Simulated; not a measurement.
# Cl2O8Cu6, a composed functional: a self-consistent calculation at fixed positions

Program: an electronic-structure code (development build), plane waves with its own PAW datasets. The cell is disordered. It was generated, and needn't be a real material.

## Input

Lengths are in Å, energies in eV and positions fractional. Keys for the starting density, mixing and convergence are left out.

```yaml
crystal:
  lattice:
    - [5.580371, -0.136641, -0.376867]
    - [0.912104, 6.633671, 0.554511]
    - [1.429748, -0.802246, 5.384482]
  atoms:
    - { symbol: Cl, position: [0.564449, 0.561112, 0.204374] }
    - { symbol: Cl, position: [0.652163, 0.264016, 0.671088] }
    - { symbol: O, position: [0.336171, 0.827837, 0.884195] }
    - { symbol: O, position: [0.451071, 0.011608, 0.652143] }
    - { symbol: O, position: [0.96431, 0.014748, 0.657015] }
    - { symbol: O, position: [0.954752, 0.166201, 0.380104] }
    - { symbol: Cu, position: [0.316495, 0.913018, 0.30214] }
    - { symbol: Cu, position: [0.145484, 0.561123, 0.066412] }
    - { symbol: O, position: [0.731241, 0.151367, 0.165682] }
    - { symbol: O, position: [0.462035, 0.292205, 0.368566] }
    - { symbol: O, position: [0.444249, 0.553116, 0.68442] }
    - { symbol: O, position: [0.546235, 0.055303, 0.952376] }
    - { symbol: Cu, position: [0.809045, 0.851383, 0.353981] }
    - { symbol: Cu, position: [0.132741, 0.153851, 0.964663] }
    - { symbol: Cu, position: [0.086032, 0.421749, 0.599696] }
    - { symbol: Cu, position: [0.774256, 0.745867, 0.837545] }
kpoints:
  mp_grid: { grid: [4, 3, 3], shift: [0.5, 0.5, 0.0] }
magnetization:
  spin_polarized: false
scf:
  occupations: { method: fermi_dirac, width: 0.0294 }
  lower_state_search: "off"
hamiltonian:
  pseudopotentials: { kind: paw }
  xc:
    exchange: { pbe: { weight: 1.0, kappa: 0.942, mu: 0.2756 } }
    correlation: { pbe: { weight: 1.0, beta: 0.0791 } }
basis:
  ecutwfc: 420
```

## Result

- Free energy: -46607.4983 eV per cell, -2912.9686 eV per atom (its zero depends on the PAW datasets)
- Energy extrapolated to zero smearing: -46607.4826 eV per cell
- Valence electrons: 176
- k-points at the start of the run: 18
- Spin: not polarised

Electrons near each atom are the smooth valence density's integral over a sphere (radii in Å: Cl 1.28, O 0.95, Cu 1.40). The spheres may overlap, only waves up to 11 Å⁻¹ are summed, and the values aren't ionic charges.

| Atom | Electrons |
|---|---|
| Cl 1 | 6.14 |
| Cl 2 | 6.07 |
| O 3 | 5.32 |
| O 4 | 5.36 |
| O 5 | 5.36 |
| O 6 | 5.37 |
| Cu 7 | 18.01 |
| Cu 8 | 18.03 |
| O 9 | 5.32 |
| O 10 | 5.34 |
| O 11 | 5.32 |
| O 12 | 5.36 |
| Cu 13 | 18.06 |
| Cu 14 | 18.06 |
| Cu 15 | 18.03 |
| Cu 16 | 18.03 |

Long-wave Fourier components of the smooth valence density, as its integral over the cell times exp(-iG·r), in electrons:

| h k l | d, Å | Re | Im |
|---|---|---|---|
| 0 1 0 | 6.673 | 15.5 | 10.4 |
| 0 0 1 | 5.517 | 6.63 | -2.04 |
| 1 0 0 | 5.455 | 16.8 | -11.0 |
| 1 1 0 | 4.479 | -28.5 | 2.46 |
| 0 1 -1 | 4.358 | -8.84 | 19.4 |
| 1 0 1 | 4.327 | -2.98 | -7.13 |
| 0 1 1 | 4.154 | 5.08 | -8.72 |
| 1 -1 0 | 4.007 | 6.48 | 18.9 |
| 1 1 1 | 3.719 | 0.78 | -21.8 |
| 1 -1 1 | 3.548 | -5.42 | 8.72 |
| 1 0 -1 | 3.546 | 9.00 | -17.2 |
| 0 2 0 | 3.337 | 6.29 | 3.48 |
| 1 1 -1 | 3.277 | -8.09 | 11.6 |
| 1 -1 -1 | 3.004 | 6.87 | -12.7 |

This state isn't known to be the ground state.
